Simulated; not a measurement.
# Cs3Se2O8H, r2SCAN: a self-consistent calculation at fixed positions

Program: an electronic-structure code (development build), plane waves with its own PAW datasets. The cell matches entry 2100809 of the Crystallography Open Database, at 1.024 times its volume per atom.

## Input

Lengths are in Å, energies in eV and positions fractional. Keys for the starting density, mixing and convergence are left out.

```yaml
crystal:
  lattice:
    - [5.489045, 3.216991, 0.0]
    - [5.489045, -3.216991, 0.0]
    - [3.251979, 0.0, -7.870395]
  atoms:
    - { symbol: Cs, position: [0.0, 0.0, 0.0] }
    - { symbol: Cs, position: [0.19761, 0.19761, 0.39275] }
    - { symbol: Cs, position: [0.80239, 0.80239, 0.60725] }
    - { symbol: Se, position: [0.42686, 0.42686, 0.76527] }
    - { symbol: Se, position: [0.57314, 0.57314, 0.23473] }
    - { symbol: O, position: [0.6978, 0.27512, 0.30896] }
    - { symbol: O, position: [0.72488, 0.3022, 0.69104] }
    - { symbol: O, position: [0.3022, 0.72488, 0.69104] }
    - { symbol: O, position: [0.27512, 0.6978, 0.30896] }
    - { symbol: O, position: [0.3905, 0.3905, 0.9789] }
    - { symbol: O, position: [0.6095, 0.6095, 0.0211] }
    - { symbol: O, position: [0.28748, 0.28748, 0.7374] }
    - { symbol: O, position: [0.71252, 0.71252, 0.2626] }
    - { symbol: H, position: [0.5, 0.5, 0.0] }
kpoints:
  mp_grid: { grid: [4, 4, 3], shift: [0.0, 0.0, 0.5] }
magnetization:
  spin_polarized: false
scf:
  occupations: { method: methfessel_paxton, width: 0.0104 }
  lower_state_search: "off"
hamiltonian:
  pseudopotentials: { kind: paw }
  xc: r2scan
basis:
  ecutwfc: 500
```

## Result

- Free energy: -32577.1480 eV per cell, -2326.9391 eV per atom (its zero depends on the PAW datasets)
- Energy extrapolated to zero smearing: -32577.1480 eV per cell
- Valence electrons: 108
- k-points at the start of the run: 17
- Spin: not polarised

Electrons near each atom are the smooth valence density's integral over a sphere (radii in Å: Cs 1.40, Se 1.40, O 0.95, H 0.66). The spheres may overlap, only waves up to 11 Å⁻¹ are summed, and the values aren't ionic charges.

| Atom | Electrons |
|---|---|
| Cs 1 | 6.68 |
| Cs 2 | 6.68 |
| Cs 3 | 6.68 |
| Se 4 | 18.15 |
| Se 5 | 18.15 |
| O 6 | 5.79 |
| O 7 | 5.79 |
| O 8 | 5.79 |
| O 9 | 5.79 |
| O 10 | 5.80 |
| O 11 | 5.80 |
| O 12 | 5.79 |
| O 13 | 5.79 |
| H 14 | 0.70 |

Long-wave Fourier components of the smooth valence density, as its integral over the cell times exp(-iG·r), in electrons:

| h k l | d, Å | Re | Im |
|---|---|---|---|
| 0 0 1 | 7.870 | 1.64 | 0.00 |
| 0 1 0 | 5.434 | -31.5 | 0.00 |
| 1 0 0 | 5.434 | -31.5 | 0.00 |
| 1 1 1 | 5.280 | -18.1 | 0.00 |
| 1 1 0 | 5.073 | 27.6 | 0.00 |
| 0 1 1 | 4.972 | 9.68 | 0.00 |
| 1 0 1 | 4.972 | 9.68 | 0.00 |
| 0 1 -1 | 4.097 | -22.1 | 0.00 |
| 1 0 -1 | 4.097 | -22.1 | 0.00 |
| 0 0 2 | 3.935 | -31.9 | 0.00 |
| 1 1 2 | 3.917 | -17.1 | 0.00 |
| 1 1 -1 | 3.673 | 31.1 | 0.00 |
| 0 1 2 | 3.551 | 32.4 | 0.00 |
| 1 0 2 | 3.551 | 32.4 | 0.00 |

This state isn't known to be the ground state.
